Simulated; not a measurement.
# SbSe4Na3, r2SCAN: a self-consistent calculation at fixed positions

Program: an electronic-structure code (development build), plane waves with its own PAW datasets. The cell is strained, with displaced atoms. It was generated, and needn't be a real material.

## Input

Lengths are in Å, energies in eV and positions fractional. Keys for the starting density, mixing and convergence are left out.

```yaml
crystal:
  lattice:
    - [-3.689802, 3.723615, 3.693502]
    - [3.938562, -3.707502, 3.92615]
    - [3.694736, 3.712437, -3.67739]
  atoms:
    - { symbol: Sb, position: [0.97836, 0.988251, 0.97892] }
    - { symbol: Se, position: [0.402245, 0.381626, 0.385893] }
    - { symbol: Se, position: [0.607398, 0.995436, 0.004799] }
    - { symbol: Se, position: [0.977705, 0.995534, 0.615247] }
    - { symbol: Se, position: [0.990787, 0.624384, 0.001526] }
    - { symbol: Na, position: [0.011006, 0.499867, 0.521217] }
    - { symbol: Na, position: [0.497992, 0.012578, 0.505203] }
    - { symbol: Na, position: [0.47498, 0.507547, 0.969073] }
kpoints:
  mp_grid: { grid: [4, 3, 4], shift: [0.0, 0.5, 0.5] }
magnetization:
  spin_polarized: false
scf:
  occupations: { method: gaussian, width: 0.0166 }
  lower_state_search: "off"
hamiltonian:
  pseudopotentials: { kind: paw }
  xc: r2scan
basis:
  ecutwfc: 500
```

## Result

- Free energy: -32884.1186 eV per cell, -4110.5148 eV per atom (its zero depends on the PAW datasets)
- Energy extrapolated to zero smearing: -32884.1186 eV per cell
- Valence electrons: 106
- k-points at the start of the run: 24
- Spin: not polarised

Electrons near each atom are the smooth valence density's integral over a sphere (radii in Å: Sb 1.40, Se 1.40, Na 1.40). The spheres may overlap, only waves up to 11 Å⁻¹ are summed, and the values aren't ionic charges.

| Atom | Electrons |
|---|---|
| Sb 1 | 13.20 |
| Se 2 | 14.93 |
| Se 3 | 15.06 |
| Se 4 | 15.13 |
| Se 5 | 15.03 |
| Na 6 | 8.16 |
| Na 7 | 8.20 |
| Na 8 | 8.17 |

Long-wave Fourier components of the smooth valence density, as the integral over the cell of the density times exp(-iG·r), in electrons:

| h k l | d, Å | Re | Im |
|---|---|---|---|
| 0 1 0 | 5.569 | 12.2 | 1.83 |
| 1 0 0 | 5.329 | 9.64 | 3.22 |
| 0 0 1 | 5.325 | 11.0 | 3.91 |
| 1 -1 0 | 5.319 | 11.9 | 0.57 |
| 0 1 -1 | 5.306 | 12.1 | 4.00 |
| 1 0 -1 | 5.217 | 11.9 | -2.53 |
| 1 -1 -1 | 3.811 | -2.70 | -0.78 |
| 1 1 -1 | 3.804 | -5.51 | -1.39 |
| 1 -1 1 | 3.718 | -7.06 | 3.13 |
| 0 1 1 | 3.170 | -1.88 | 27.4 |
| 1 1 0 | 3.169 | -1.81 | 31.0 |
| 1 -2 0 | 3.163 | -2.31 | 25.1 |
| 0 2 -1 | 3.158 | -2.53 | -28.1 |
| 1 0 1 | 3.098 | -1.52 | 26.2 |

This state isn't known to be the ground state.
